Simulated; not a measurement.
# Ba4Ge2Sn2N2, PBEsol: a self-consistent calculation at fixed positions

Program: an electronic-structure code (development build), plane waves with its own PAW datasets. The cell is a known structure type with other elements put in, then strained and with its atoms displaced. It was generated, and needn't be a real material.

## Input

Lengths are in Å, energies in eV and positions fractional. Keys for the starting density, mixing and convergence are left out.

```yaml
crystal:
  lattice:
    - [7.733112, -0.081787, -0.051039]
    - [-0.047499, 4.357226, -0.07671]
    - [-3.275579, -0.126602, 9.131819]
  atoms:
    - { symbol: Ba, position: [0.804817, 0.260184, 0.040003] }
    - { symbol: Ba, position: [0.219983, 0.769937, 0.971232] }
    - { symbol: Ba, position: [0.820353, 0.260113, 0.609031] }
    - { symbol: Ba, position: [0.186954, 0.760839, 0.372904] }
    - { symbol: Ge, position: [0.353975, 0.271209, 0.69742] }
    - { symbol: Ge, position: [0.647639, 0.763551, 0.29193] }
    - { symbol: Sn, position: [0.451558, 0.222472, 0.244667] }
    - { symbol: Sn, position: [0.547921, 0.76482, 0.753332] }
    - { symbol: "N", position: [0.189209, 0.252099, 0.176249] }
    - { symbol: "N", position: [0.805317, 0.753891, 0.829668] }
kpoints:
  mp_grid: { grid: [3, 4, 2], shift: [0.0, 0.0, 0.0] }
magnetization:
  spin_polarized: false
scf:
  occupations: { method: fermi_dirac }
  lower_state_search: "off"
hamiltonian:
  pseudopotentials: { kind: paw }
  xc: pbesol
basis:
  ecutwfc: 420
```

## Result

- Free energy: -44617.8123 eV per cell, -4461.7812 eV per atom (its zero depends on the PAW datasets)
- Energy extrapolated to zero smearing: -44617.7388 eV per cell
- Valence electrons: 106
- k-points at the start of the run: 14
- Spin: not polarised

Electrons near each atom are the smooth valence density's integral over a sphere (radii in Å: Ba 1.40, Ge 1.40, Sn 1.40, N 1.02). The spheres may overlap, only waves up to 11 Å⁻¹ are summed, and the values aren't ionic charges.

| Atom | Electrons |
|---|---|
| Ba 1 | 7.36 |
| Ba 2 | 7.38 |
| Ba 3 | 7.34 |
| Ba 4 | 7.36 |
| Ge 5 | 12.89 |
| Ge 6 | 12.91 |
| Sn 7 | 12.71 |
| Sn 8 | 12.75 |
| N 9 | 4.76 |
| N 10 | 4.76 |

Long-wave Fourier components of the smooth valence density, as its integral over the cell times exp(-iG·r), in electrons:

| h k l | d, Å | Re | Im |
|---|---|---|---|
| 0 0 1 | 9.106 | 1.60 | -1.67 |
| 1 0 0 | 7.259 | -25.6 | -0.39 |
| 1 0 -1 | 6.964 | 6.88 | 0.46 |
| 1 0 1 | 4.911 | 3.78 | -0.41 |
| 1 0 -2 | 4.643 | 35.8 | -0.12 |
| 0 0 2 | 4.553 | -34.0 | -2.01 |
| 0 1 0 | 4.354 | 2.69 | 0.11 |
| 0 1 -1 | 3.984 | 1.86 | 4.40 |
| 0 1 1 | 3.875 | -0.53 | -2.08 |
| 2 0 -1 | 3.860 | 14.1 | -0.65 |
| 1 -1 0 | 3.788 | 10.4 | 1.47 |
| 1 -1 -1 | 3.699 | 2.08 | -2.62 |
| 1 1 -1 | 3.686 | -0.11 | -3.25 |
| 1 1 0 | 3.682 | -14.8 | -0.70 |

This state isn't known to be the ground state.
